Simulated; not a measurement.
# AlTiCu, a composed functional: a self-consistent calculation at fixed positions

Program: an electronic-structure code (development build), plane waves with its own PAW datasets. The cell is a crystal's, with a point defect. It was generated, and needn't be a real material.

## Input

Lengths are in Å, energies in eV and positions fractional. Keys for the starting density, mixing and convergence are left out.

```yaml
crystal:
  lattice:
    - [-0.033655, 3.072054, 3.255694]
    - [3.10436, 0.098818, 3.123221]
    - [3.111763, 2.946986, 0.091414]
  atoms:
    - { symbol: Al, position: [0.007179, 0.977903, 0.961831] }
    - { symbol: Ti, position: [0.474249, 0.466003, 0.536645] }
    - { symbol: Cu, position: [0.313564, 0.212057, 0.233792] }
kpoints:
  mp_grid: { grid: [5, 5, 5], shift: [0.0, 0.5, 0.5] }
magnetization:
  spin_polarized: false
scf:
  occupations: { method: fermi_dirac }
  lower_state_search: "off"
hamiltonian:
  pseudopotentials: { kind: paw }
  xc: { exchange: r2scan, correlation: pbe }
basis:
  ecutwfc: 500
```

## Result

- Free energy: -9674.7921 eV per cell, -3224.9307 eV per atom (its zero depends on the PAW datasets)
- Energy extrapolated to zero smearing: -9674.7802 eV per cell
- Valence electrons: 34
- k-points at the start of the run: 63
- Spin: not polarised

Electrons near each atom are the smooth valence density's integral over a sphere (radii in Å: Al 1.40, Ti 1.40, Cu 1.40). The spheres may overlap, only waves up to 11 Å⁻¹ are summed, and the values aren't ionic charges.

| Atom | Electrons |
|---|---|
| Al 1 | 2.02 |
| Ti 2 | 10.62 |
| Cu 3 | 18.79 |

Long-wave Fourier components of the smooth valence density, as the integral over the cell of the density times exp(-iG·r), in electrons:

| h k l | d, Å | Re | Im |
|---|---|---|---|
| 1 0 0 | 3.660 | -13.4 | -16.0 |
| 1 1 1 | 3.609 | -6.27 | 14.8 |
| 0 0 1 | 3.463 | -5.34 | -13.3 |
| 0 1 0 | 3.454 | -3.30 | -16.6 |
| 1 1 0 | 3.137 | -7.19 | 5.19 |
| 0 1 1 | 3.125 | -6.06 | -4.90 |
| 1 0 1 | 2.954 | -6.38 | 3.85 |
| 2 1 1 | 2.234 | 16.2 | -3.78 |
| 1 0 -1 | 2.228 | 15.7 | -3.78 |
| 1 2 1 | 2.200 | 16.9 | 4.03 |
| 1 -1 0 | 2.155 | 14.8 | -7.36 |
| 1 1 2 | 2.138 | 16.9 | 0.04 |
| 0 1 -1 | 2.076 | 15.9 | 3.73 |
| 2 1 0 | 1.929 | 1.67 | 6.81 |

This state isn't known to be the ground state.
